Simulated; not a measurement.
# Ni2P2Tm, PBE: a self-consistent calculation at fixed positions

Program: an electronic-structure code (development build), plane waves with its own PAW datasets. The cell is disordered. It was generated, and needn't be a real material.

## Input

Lengths are in Å, energies in eV and positions fractional. Keys for the starting density, mixing and convergence are left out.

```yaml
crystal:
  lattice:
    - [3.606358, 0.432431, 0.038788]
    - [-0.285904, 4.531423, 0.026026]
    - [-0.116654, -0.167648, 4.451909]
  atoms:
    - { symbol: Ni, position: [0.393635, 0.977678, 0.414753] }
    - { symbol: Ni, position: [0.000651, 0.742756, 0.069016] }
    - { symbol: P, position: [0.458419, 0.520246, 0.43223] }
    - { symbol: P, position: [0.972439, 0.32511, 0.468269] }
    - { symbol: Tm, position: [0.584557, 0.247533, 0.930541] }
kpoints:
  mp_grid: { grid: [5, 4, 4], shift: [0.5, 0.0, 0.5] }
magnetization:
  spin_polarized: false
scf:
  occupations: { method: fermi_dirac }
  lower_state_search: "off"
hamiltonian:
  pseudopotentials: { kind: paw }
  xc: pbe
basis:
  ecutwfc: 420
```

## Result

- Free energy: -26100.9423 eV per cell, -5220.1885 eV per atom (its zero depends on the PAW datasets)
- Energy extrapolated to zero smearing: -26100.7664 eV per cell
- Valence electrons: 69
- k-points at the start of the run: 40
- Spin: not polarised

Electrons near each atom are the smooth valence density's integral over a sphere (radii in Å: Ni 1.38, P 1.39, Tm 1.40). The spheres may overlap, only waves up to 11 Å⁻¹ are summed, and the values aren't ionic charges.

| Atom | Electrons |
|---|---|
| Ni 1 | 18.22 |
| Ni 2 | 17.49 |
| P 3 | 5.76 |
| P 4 | 5.56 |
| Tm 5 | 21.30 |

Long-wave Fourier components of the smooth valence density, as its integral over the cell times exp(-iG·r), in electrons:

| h k l | d, Å | Re | Im |
|---|---|---|---|
| 0 1 0 | 4.531 | 10.6 | -3.49 |
| 0 0 1 | 4.454 | 11.9 | -8.54 |
| 1 0 0 | 3.626 | -11.8 | -0.59 |
| 0 1 -1 | 3.224 | -23.2 | 3.49 |
| 0 1 1 | 3.131 | 3.87 | -7.98 |
| 1 1 0 | 2.912 | -0.90 | 15.8 |
| 1 0 -1 | 2.837 | 16.5 | 19.6 |
| 1 0 1 | 2.787 | 1.30 | 8.52 |
| 1 -1 0 | 2.757 | -19.2 | -30.7 |
| 1 1 -1 | 2.475 | 17.0 | 23.4 |
| 1 1 1 | 2.401 | 7.72 | 36.8 |
| 1 -1 1 | 2.348 | -1.27 | -14.6 |
| 1 -1 -1 | 2.340 | 4.66 | -19.1 |
| 0 2 0 | 2.266 | -13.1 | 2.27 |

This state isn't known to be the ground state.
